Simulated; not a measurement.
# Pb2Se2O6, PBE: a self-consistent calculation at fixed positions

Program: an electronic-structure code (development build), plane waves with its own PAW datasets. The cell is disordered. It was generated, and needn't be a real material.

## Input

Lengths are in Å, energies in eV and positions fractional. Keys for the starting density, mixing and convergence are left out.

```yaml
crystal:
  lattice:
    - [6.034233, 0.824133, -0.254025]
    - [0.387499, 5.078115, 1.205457]
    - [0.37684, -0.720448, 5.51372]
  atoms:
    - { symbol: Pb, position: [0.721452, 0.963332, 0.825162] }
    - { symbol: Pb, position: [0.197434, 0.192015, 0.750533] }
    - { symbol: Se, position: [0.844063, 0.569798, 0.402355] }
    - { symbol: Se, position: [0.414827, 0.932181, 0.26911] }
    - { symbol: O, position: [0.010218, 0.997244, 0.38827] }
    - { symbol: O, position: [0.09747, 0.708334, 0.677057] }
    - { symbol: O, position: [0.802496, 0.442808, 0.838654] }
    - { symbol: O, position: [0.379121, 0.697512, 0.857488] }
    - { symbol: O, position: [0.586928, 0.493333, 0.107514] }
    - { symbol: O, position: [0.357082, 0.407737, 0.348897] }
kpoints:
  mp_grid: { grid: [3, 4, 3], shift: [0.0, 0.5, 0.5] }
magnetization:
  spin_polarized: false
scf:
  occupations: { method: fermi_dirac }
  lower_state_search: "off"
hamiltonian:
  pseudopotentials: { kind: paw }
  xc: pbe
basis:
  ecutwfc: 420
```

## Result

- Free energy: -38135.0892 eV per cell, -3813.5089 eV per atom (its zero depends on the PAW datasets)
- Energy extrapolated to zero smearing: -38134.9671 eV per cell
- Valence electrons: 96
- k-points at the start of the run: 18
- Spin: not polarised

Electrons near each atom are the smooth valence density's integral over a sphere (radii in Å: Pb 1.40, Se 1.40, O 0.95). The spheres may overlap, only waves up to 11 Å⁻¹ are summed, and the values aren't ionic charges.

| Atom | Electrons |
|---|---|
| Pb 1 | 11.78 |
| Pb 2 | 11.80 |
| Se 3 | 14.48 |
| Se 4 | 14.50 |
| O 5 | 5.28 |
| O 6 | 5.32 |
| O 7 | 5.36 |
| O 8 | 5.29 |
| O 9 | 5.23 |
| O 10 | 5.26 |

Long-wave Fourier components of the smooth valence density, as its integral over the cell times exp(-iG·r), in electrons:

| h k l | d, Å | Re | Im |
|---|---|---|---|
| 1 0 0 | 5.978 | -2.98 | 1.30 |
| 0 0 1 | 5.541 | -7.20 | 1.68 |
| 0 1 0 | 5.103 | 1.63 | 9.12 |
| 1 1 0 | 4.320 | -13.2 | -14.7 |
| 1 0 -1 | 4.090 | -13.5 | -9.77 |
| 1 0 1 | 4.037 | -14.0 | 15.0 |
| 0 1 1 | 3.973 | 9.91 | 0.68 |
| 0 1 -1 | 3.567 | -2.05 | -5.60 |
| 1 -1 0 | 3.554 | -0.07 | -8.50 |
| 1 1 1 | 3.551 | -1.71 | 1.22 |
| 1 1 -1 | 3.279 | 18.3 | -2.53 |
| 1 -1 -1 | 3.111 | 10.7 | 7.55 |
| 2 0 0 | 2.989 | -8.08 | 15.0 |
| 1 -1 1 | 2.885 | -12.9 | 15.2 |

This state isn't known to be the ground state.
